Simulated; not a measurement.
# CB2TbNi2, r2SCAN: a self-consistent calculation at fixed positions

Program: an electronic-structure code (development build), plane waves with its own PAW datasets. The cell is strained, with displaced atoms. It was generated, and needn't be a real material.

## Input

Lengths are in Å, energies in eV and positions fractional. Keys for the starting density, mixing and convergence are left out.

```yaml
crystal:
  lattice:
    - [-0.00462, 3.538507, -0.038199]
    - [3.602621, -0.00462, 0.008226]
    - [1.786887, 1.823196, -5.41075]
  atoms:
    - { symbol: C, position: [0.003863, 0.978978, 0.997405] }
    - { symbol: B, position: [0.132048, 0.135824, 0.722014] }
    - { symbol: B, position: [0.858004, 0.863433, 0.267231] }
    - { symbol: Tb, position: [0.479466, 0.505753, 0.990672] }
    - { symbol: Ni, position: [0.737419, 0.260117, 0.504586] }
    - { symbol: Ni, position: [0.245103, 0.752785, 0.487573] }
kpoints:
  mp_grid: { grid: [5, 5, 4], shift: [0.5, 0.0, 0.0] }
magnetization:
  spin_polarized: false
scf:
  occupations: { method: fermi_dirac }
  lower_state_search: standard
hamiltonian:
  pseudopotentials: { kind: paw }
  xc: r2scan
basis:
  ecutwfc: 500
```

## Result

- Free energy: -22209.6158 eV per cell, -3701.6026 eV per atom (its zero depends on the PAW datasets)
- Energy extrapolated to zero smearing: -22209.5484 eV per cell
- Valence electrons: 65
- k-points at the start of the run: 51
- Spin: not polarised

Electrons near each atom are the smooth valence density's integral over a sphere (radii in Å: C 1.06, B 1.15, Tb 1.40, Ni 1.38). The spheres may overlap, only waves up to 11 Å⁻¹ are summed, and the values aren't ionic charges.

| Atom | Electrons |
|---|---|
| C 1 | 4.32 |
| B 2 | 3.29 |
| B 3 | 3.34 |
| Tb 4 | 16.93 |
| Ni 5 | 18.00 |
| Ni 6 | 18.00 |

Long-wave Fourier components of the smooth valence density, as its integral over the cell times exp(-iG·r), in electrons:

| h k l | d, Å | Re | Im |
|---|---|---|---|
| 0 0 1 | 5.395 | -14.2 | 0.16 |
| 0 1 0 | 3.422 | -8.48 | 0.86 |
| 0 1 1 | 3.413 | -5.60 | 0.17 |
| 1 0 1 | 3.383 | -8.39 | -2.32 |
| 1 0 0 | 3.341 | -8.33 | -1.66 |
| 0 0 2 | 2.697 | 36.2 | 2.42 |
| 0 1 -1 | 2.551 | -10.5 | 1.31 |
| 1 0 2 | 2.549 | -7.38 | -2.41 |
| 0 1 2 | 2.540 | -12.9 | -0.62 |
| 1 -1 0 | 2.527 | -10.8 | -0.98 |
| 1 1 1 | 2.521 | -10.9 | 0.93 |
| 1 0 -1 | 2.496 | -7.59 | -0.71 |
| 1 -1 1 | 2.305 | 33.5 | 4.54 |
| 1 1 2 | 2.295 | 33.4 | 3.56 |

This state isn't known to be the ground state.
